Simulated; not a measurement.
# K4Zn2Ga8, a composed functional: a self-consistent calculation at fixed positions

Program: an electronic-structure code (development build), plane waves with its own PAW datasets. The cell is a known structure type with other elements put in, at an estimated volume. It was generated, and needn't be a real material.

## Input

Lengths are in Å, energies in eV and positions fractional. Keys for the starting density, mixing and convergence are left out.

```yaml
crystal:
  lattice:
    - [6.516049, 0.0, 0.0]
    - [0.0, 6.766736, 0.0]
    - [-2.687372, 0.0, 7.826879]
  atoms:
    - { symbol: K, position: [0.7809, 0.25, 0.5744] }
    - { symbol: K, position: [0.2191, 0.75, 0.4256] }
    - { symbol: K, position: [0.70439, 0.25, 0.044] }
    - { symbol: K, position: [0.29561, 0.75, 0.956] }
    - { symbol: Zn, position: [0.2816, 0.25, 0.2066] }
    - { symbol: Zn, position: [0.7184, 0.75, 0.7934] }
    - { symbol: Ga, position: [0.1073, 0.25, 0.9344] }
    - { symbol: Ga, position: [0.8927, 0.75, 0.0656] }
    - { symbol: Ga, position: [0.075, 0.25, 0.3635] }
    - { symbol: Ga, position: [0.925, 0.75, 0.6365] }
    - { symbol: Ga, position: [0.5012, 0.9982, 0.2667] }
    - { symbol: Ga, position: [0.4988, 0.4982, 0.7333] }
    - { symbol: Ga, position: [0.4988, 0.0018, 0.7333] }
    - { symbol: Ga, position: [0.5012, 0.5018, 0.2667] }
kpoints:
  mp_grid: { grid: [3, 3, 3], shift: [0.0, 0.0, 0.0] }
magnetization:
  spin_polarized: false
scf:
  occupations: { method: methfessel_paxton, width: 0.1338 }
  lower_state_search: "off"
hamiltonian:
  pseudopotentials: { kind: paw }
  xc:
    exchange: { pbe: { weight: 1.0, kappa: 0.858, mu: 0.2733 } }
    correlation: pbe
basis:
  ecutwfc: 420
```

## Result

- Free energy: -43345.3321 eV per cell, -3096.0952 eV per atom (its zero depends on the PAW datasets)
- Energy extrapolated to zero smearing: -43345.3323 eV per cell
- Valence electrons: 164
- k-points at the start of the run: 10
- Spin: not polarised

Electrons near each atom are the smooth valence density's integral over a sphere (radii in Å: K 1.40, Zn 1.40, Ga 1.40). The spheres may overlap, only waves up to 11 Å⁻¹ are summed, and the values aren't ionic charges.

| Atom | Electrons |
|---|---|
| K 1 | 7.94 |
| K 2 | 7.94 |
| K 3 | 7.98 |
| K 4 | 7.98 |
| Zn 5 | 12.18 |
| Zn 6 | 12.18 |
| Ga 7 | 11.93 |
| Ga 8 | 11.93 |
| Ga 9 | 11.94 |
| Ga 10 | 11.94 |
| Ga 11 | 11.96 |
| Ga 12 | 11.96 |
| Ga 13 | 11.96 |
| Ga 14 | 11.96 |

Long-wave Fourier components of the smooth valence density, as its integral over the cell times exp(-iG·r), in electrons:

| h k l | d, Å | Re | Im |
|---|---|---|---|
| 0 0 1 | 7.827 | 8.42 | 0.00 |
| 1 0 0 | 6.163 | -13.3 | 0.00 |
| 1 0 -1 | 5.853 | 25.0 | 0.00 |
| 0 1 1 | 5.119 | -25.0 | 0.00 |
| 0 1 -1 | 5.119 | 25.0 | 0.00 |
| 1 1 0 | 4.556 | -17.3 | 0.00 |
| 1 -1 0 | 4.556 | 17.3 | 0.00 |
| 1 1 -1 | 4.427 | -8.33 | 0.00 |
| 1 -1 -1 | 4.427 | 8.33 | 0.00 |
| 1 0 1 | 4.221 | -22.1 | 0.00 |
| 1 0 -2 | 3.932 | 25.7 | 0.00 |
| 0 0 2 | 3.913 | -28.1 | 0.00 |
| 1 1 1 | 3.582 | -12.0 | 0.00 |
| 1 -1 1 | 3.582 | 12.0 | 0.00 |

This state isn't known to be the ground state.
